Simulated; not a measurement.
# O2Sm2Na2, a composed functional: a self-consistent calculation at fixed positions

Program: an electronic-structure code (development build), plane waves with its own PAW datasets. The cell is a known structure type with other elements put in, at an estimated volume. It was generated, and needn't be a real material.

## Input

Lengths are in Å, energies in eV and positions fractional. Keys for the starting density, mixing and convergence are left out.

```yaml
crystal:
  lattice:
    - [3.83004326, 0.0, 0.0]
    - [0.0, 3.83004326, 0.0]
    - [0.0, 0.0, 6.46777473]
  atoms:
    - { symbol: O, position: [0.0, 0.0, 0.0] }
    - { symbol: O, position: [0.5, 0.5, 0.0] }
    - { symbol: Sm, position: [0.0, 0.5, 0.17] }
    - { symbol: Sm, position: [0.5, 0.0, 0.83] }
    - { symbol: Na, position: [0.0, 0.5, 0.63] }
    - { symbol: Na, position: [0.5, 0.0, 0.37] }
kpoints:
  mp_grid: { grid: [5, 5, 3], shift: [0.0, 0.0, 0.0] }
magnetization:
  spin_polarized: false
scf:
  occupations: { method: tetrahedron }
  lower_state_search: "off"
hamiltonian:
  pseudopotentials: { kind: paw }
  xc: { exchange: { b88: 0.76, pbe: 0.24 }, correlation: pbe }
basis:
  ecutwfc: 420
```

## Result

- Free energy: -20637.7851 eV per cell, -3439.6308 eV per atom (its zero depends on the PAW datasets)
- Valence electrons: 62
- k-points at the start of the run: 12
- Spin: not polarised

Electrons near each atom are the smooth valence density's integral over a sphere (radii in Å: O 0.95, Sm 1.40, Na 1.40). The spheres may overlap, only waves up to 11 Å⁻¹ are summed, and the values aren't ionic charges.

| Atom | Electrons |
|---|---|
| O 1 | 5.78 |
| O 2 | 5.78 |
| Sm 3 | 14.14 |
| Sm 4 | 14.14 |
| Na 5 | 8.55 |
| Na 6 | 8.55 |

Long-wave Fourier components of the smooth valence density, as its integral over the cell times exp(-iG·r), in electrons:

| h k l | d, Å | Re | Im |
|---|---|---|---|
| 0 0 1 | 6.468 | 13.1 | 0.00 |
| 0 1 1 | 3.296 | 0.00 | 6.66 |
| 0 1 -1 | 3.296 | 0.00 | -6.66 |
| 1 0 1 | 3.296 | 0.00 | -6.66 |
| 1 0 -1 | 3.296 | 0.00 | 6.66 |
| 0 0 2 | 3.234 | -1.29 | 0.00 |
| 1 1 0 | 2.708 | -19.8 | 0.00 |
| 1 -1 0 | 2.708 | -19.8 | 0.00 |
| 1 1 1 | 2.498 | 9.24 | 0.00 |
| 1 1 -1 | 2.498 | 9.24 | 0.00 |
| 1 -1 1 | 2.498 | 9.24 | 0.00 |
| 1 -1 -1 | 2.498 | 9.24 | 0.00 |
| 0 1 2 | 2.471 | 0.00 | 24.0 |
| 0 1 -2 | 2.471 | 0.00 | -24.0 |

This state isn't known to be the ground state.
